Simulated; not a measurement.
# K4Be2Ag2S8, r2SCAN: a self-consistent calculation at fixed positions

Program: an electronic-structure code (development build), plane waves with its own PAW datasets. The cell is a slab in vacuum. It was generated, and needn't be a real material.

## Input

Lengths are in Å, energies in eV and positions fractional. Keys for the starting density, mixing and convergence are left out.

```yaml
crystal:
  lattice:
    - [11.324834, 0.0, 0.0]
    - [0.571238, 6.992022, 0.0]
    - [0.0, 0.0, 16.086248]
  atoms:
    - { symbol: K, position: [0.377229, 0.681065, 0.066302] }
    - { symbol: K, position: [0.075534, 0.572327, 0.190268] }
    - { symbol: K, position: [0.556119, 0.00156, 0.261576] }
    - { symbol: K, position: [0.869517, 0.104224, 0.152992] }
    - { symbol: Be, position: [0.211021, 0.048396, 0.210659] }
    - { symbol: Be, position: [0.72235, 0.618782, 0.119658] }
    - { symbol: Ag, position: [0.236213, 0.203897, 0.036646] }
    - { symbol: Ag, position: [0.692236, 0.478982, 0.294713] }
    - { symbol: S, position: [0.075711, 0.167829, 0.287258] }
    - { symbol: S, position: [0.106726, 0.969023, 0.084453] }
    - { symbol: S, position: [0.305333, 0.807786, 0.263283] }
    - { symbol: S, position: [0.322312, 0.283122, 0.18552] }
    - { symbol: S, position: [0.854791, 0.504506, 0.0389] }
    - { symbol: S, position: [0.809317, 0.721015, 0.251804] }
    - { symbol: S, position: [0.615275, 0.90084, 0.067816] }
    - { symbol: S, position: [0.602694, 0.413042, 0.13226] }
kpoints:
  mp_grid: { grid: [2, 3, 1], shift: [0.0, 0.0, 0.0] }
magnetization:
  spin_polarized: false
scf:
  occupations: { method: cold, width: 0.1895 }
  lower_state_search: "off"
hamiltonian:
  pseudopotentials: { kind: paw }
  xc: r2scan
basis:
  ecutwfc: 500
```

## Result

- Free energy: -28812.5686 eV per cell, -1800.7855 eV per atom (its zero depends on the PAW datasets)
- Energy extrapolated to zero smearing: -28812.5604 eV per cell
- Valence electrons: 126
- k-points at the start of the run: 4
- Spin: not polarised

Electrons near each atom are the smooth valence density's integral over a sphere (radii in Å: K 1.40, Be 1.31, Ag 1.40, S 1.32). The spheres may overlap, only waves up to 11 Å⁻¹ are summed, and the values aren't ionic charges.

| Atom | Electrons |
|---|---|
| K 1 | 7.80 |
| K 2 | 7.81 |
| K 3 | 7.81 |
| K 4 | 7.83 |
| Be 5 | 2.08 |
| Be 6 | 1.95 |
| Ag 7 | 17.92 |
| Ag 8 | 17.94 |
| S 9 | 5.07 |
| S 10 | 5.19 |
| S 11 | 5.12 |
| S 12 | 5.10 |
| S 13 | 5.05 |
| S 14 | 5.23 |
| S 15 | 5.01 |
| S 16 | 5.10 |

Long-wave Fourier components of the smooth valence density, as its integral over the cell times exp(-iG·r), in electrons:

| h k l | d, Å | Re | Im |
|---|---|---|---|
| 0 0 1 | 16.086 | 50.8 | -86.8 |
| 1 0 0 | 11.287 | -3.39 | -1.29 |
| 1 0 1 | 9.240 | 12.0 | -15.0 |
| 1 0 -1 | 9.240 | -7.11 | -22.0 |
| 0 0 2 | 8.043 | -20.5 | -35.9 |
| 0 1 0 | 6.992 | -5.98 | -10.6 |
| 1 0 2 | 6.550 | -10.9 | -28.4 |
| 1 0 -2 | 6.550 | 16.6 | -19.1 |
| 0 1 1 | 6.412 | 3.06 | -1.86 |
| 0 1 -1 | 6.412 | 8.56 | -17.0 |
| 1 1 0 | 6.173 | -9.39 | -27.2 |
| 1 1 1 | 5.763 | -27.0 | -5.53 |
| 1 1 -1 | 5.763 | 5.35 | -5.95 |
| 1 -1 0 | 5.739 | 15.3 | -13.5 |

This state isn't known to be the ground state.
